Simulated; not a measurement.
# Cu2Ba2Te6Y2, PBE: a self-consistent calculation at fixed positions

Program: an electronic-structure code (development build), plane waves with its own PAW datasets. The cell is a slab in vacuum. It was generated, and needn't be a real material.

## Input

Lengths are in Å, energies in eV and positions fractional. Keys for the starting density, mixing and convergence are left out.

```yaml
crystal:
  lattice:
    - [11.335244, 0.0, 0.0]
    - [0.000586, 4.419353, 0.0]
    - [0.0, 0.0, 17.645701]
  atoms:
    - { symbol: Cu, position: [0.740277, 0.285039, 0.184879] }
    - { symbol: Cu, position: [0.239002, 0.248567, 0.135753] }
    - { symbol: Ba, position: [0.759387, 0.84084, 0.367756] }
    - { symbol: Ba, position: [0.262075, 0.326318, 0.361644] }
    - { symbol: Te, position: [0.936426, 0.346795, 0.292908] }
    - { symbol: Te, position: [0.445741, 0.349311, 0.061913] }
    - { symbol: Te, position: [0.042191, 0.311895, 0.067053] }
    - { symbol: Te, position: [0.542446, 0.269262, 0.277483] }
    - { symbol: "Y", position: [0.001845, 0.758255, 0.166442] }
    - { symbol: "Y", position: [0.503661, 0.758609, 0.158145] }
    - { symbol: Te, position: [0.777093, 0.8324, 0.11201] }
    - { symbol: Te, position: [0.248089, 0.798968, 0.226081] }
kpoints:
  mp_grid: { grid: [2, 4, 1], shift: [0.5, 0.0, 0.0] }
magnetization:
  spin_polarized: false
scf:
  occupations: { method: fermi_dirac }
  lower_state_search: "off"
hamiltonian:
  pseudopotentials: { kind: paw }
  xc: pbe
basis:
  ecutwfc: 420
```

## Result

- Free energy: -74735.7820 eV per cell, -6227.9818 eV per atom (its zero depends on the PAW datasets)
- Energy extrapolated to zero smearing: -74735.7334 eV per cell
- Valence electrons: 176
- k-points at the start of the run: 4
- Spin: not polarised

Electrons near each atom are the smooth valence density's integral over a sphere (radii in Å: Cu 1.40, Ba 1.40, Te 1.40, Y 1.40). The spheres may overlap, only waves up to 11 Å⁻¹ are summed, and the values aren't ionic charges.

| Atom | Electrons |
|---|---|
| Cu 1 | 18.45 |
| Cu 2 | 18.43 |
| Ba 3 | 7.36 |
| Ba 4 | 7.36 |
| Te 5 | 14.20 |
| Te 6 | 14.27 |
| Te 7 | 14.27 |
| Te 8 | 14.19 |
| Y 9 | 9.04 |
| Y 10 | 8.96 |
| Te 11 | 14.26 |
| Te 12 | 14.28 |

Long-wave Fourier components of the smooth valence density, as its integral over the cell times exp(-iG·r), in electrons:

| h k l | d, Å | Re | Im |
|---|---|---|---|
| 0 0 1 | 17.646 | 55.2 | -133 |
| 1 0 0 | 11.335 | 2.47 | 0.75 |
| 1 0 1 | 9.537 | 4.63 | -7.99 |
| 1 0 -1 | 9.537 | -2.80 | -4.89 |
| 0 0 2 | 8.823 | -44.5 | -60.0 |
| 1 0 2 | 6.962 | -4.05 | -8.94 |
| 1 0 -2 | 6.962 | 6.59 | -6.32 |
| 0 0 3 | 5.882 | -22.7 | -16.6 |
| 2 0 0 | 5.668 | -14.0 | 5.47 |
| 2 0 1 | 5.396 | 5.92 | 16.5 |
| 2 0 -1 | 5.396 | 0.53 | -17.2 |
| 1 0 3 | 5.221 | -5.44 | -5.50 |
| 1 0 -3 | 5.221 | 5.36 | 4.28 |
| 2 0 2 | 4.769 | 11.6 | 14.1 |

This state isn't known to be the ground state.
